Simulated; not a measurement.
# CoS4Mo2, revPBE with spin-orbit coupling: a self-consistent calculation at fixed positions

Program: an electronic-structure code (development build), plane waves with its own PAW datasets. The cell matches entry 2106827 of the Crystallography Open Database, at 1.029 times its volume per atom.

## Input

Lengths are in Å, energies in eV and positions fractional. Keys for the starting density, mixing and convergence are left out.

```yaml
crystal:
  lattice:
    - [0.0, 3.308112, 0.0]
    - [3.729758, -1.654056, 5.21113]
    - [2.877886, 0.0, -5.21113]
  atoms:
    - { symbol: Co, position: [0.0, 0.0, 0.0], spin: 3, spin_axis: [0.48344, 0.0, -0.87538] }
    - { symbol: S, position: [0.3622, 0.7244, 0.0228] }
    - { symbol: S, position: [0.6378, 0.2756, 0.9772] }
    - { symbol: S, position: [0.1045, 0.209, 0.4411] }
    - { symbol: S, position: [0.8955, 0.791, 0.5589] }
    - { symbol: Mo, position: [0.2569, 0.5138, 0.3095], spin: 2, spin_axis: [0.48344, 0.0, -0.87538] }
    - { symbol: Mo, position: [0.7431, 0.4862, 0.6905], spin: 2, spin_axis: [0.48344, 0.0, -0.87538] }
kpoints:
  mp_grid: { grid: [6, 3, 4], shift: [0.5, 0.0, 0.5] }
magnetization:
  noncollinear: true
  spin_orbit: true
scf:
  occupations: { method: fermi_dirac }
hamiltonian:
  pseudopotentials: { kind: paw_fr }
  xc: revpbe
total_charge: 1
basis:
  ecutwfc: 420
```

## Result

- Free energy: -18688.9226 eV per cell, -2669.8461 eV per atom (its zero depends on the PAW datasets)
- Energy extrapolated to zero smearing: -18688.8500 eV per cell
- Valence electrons: 68
- k-points at the start of the run: 36
- Spin: spinor wavefunctions
- Total spin moment of the cell: about (-1.2, 0.4, -1.7) μB

Electrons near each atom are the smooth valence density's integral over a sphere (radii in Å: Co 1.39, S 1.32, Mo 1.40). The spheres may overlap, only waves up to 11 Å⁻¹ are summed, and the values aren't ionic charges. The spin moments are the program's own, under a smooth weight round each atom that overlaps its neighbours', so an atom can show some of a neighbour's spin and they needn't add up to the total.

| Atom | Electrons | Spin moment (x, y, z), μB |
|---|---|---|
| Co 1 | 16.44 | -0.97, 0.34, -1.38 |
| S 2 | 5.37 | -0.03, 0.01, -0.05 |
| S 3 | 5.37 | -0.03, 0.01, -0.05 |
| S 4 | 5.47 | -0.02, 0.01, -0.03 |
| S 5 | 5.47 | -0.02, 0.01, -0.03 |
| Mo 6 | 12.66 | -0.03, 0.01, -0.04 |
| Mo 7 | 12.66 | -0.03, 0.01, -0.04 |

Long-wave Fourier components of the smooth valence density, as its integral over the cell times exp(-iG·r), in electrons:

| h k l | d, Å | Re | Im |
|---|---|---|---|
| 0 1 0 | 5.784 | -6.83 | 0.00 |
| 0 0 1 | 5.373 | 7.41 | 0.00 |
| 0 1 -1 | 5.211 | 19.8 | 0.00 |
| 0 1 1 | 3.293 | 17.0 | 0.00 |
| 0 2 -1 | 3.182 | 10.1 | 0.00 |
| 1 0 0 | 3.181 | 12.9 | 0.00 |
| 1 -1 0 | 3.181 | 12.9 | 0.00 |
| 0 1 -2 | 2.974 | 19.7 | 0.00 |
| 0 2 0 | 2.892 | 17.9 | 0.00 |
| 1 0 -1 | 2.891 | 21.1 | 0.00 |
| 1 -1 1 | 2.891 | 21.1 | 0.00 |
| 0 0 2 | 2.687 | 9.05 | 0.00 |
| 0 2 -2 | 2.606 | -6.14 | 0.00 |
| 1 0 1 | 2.605 | -6.92 | 0.00 |

This state isn't known to be the ground state.
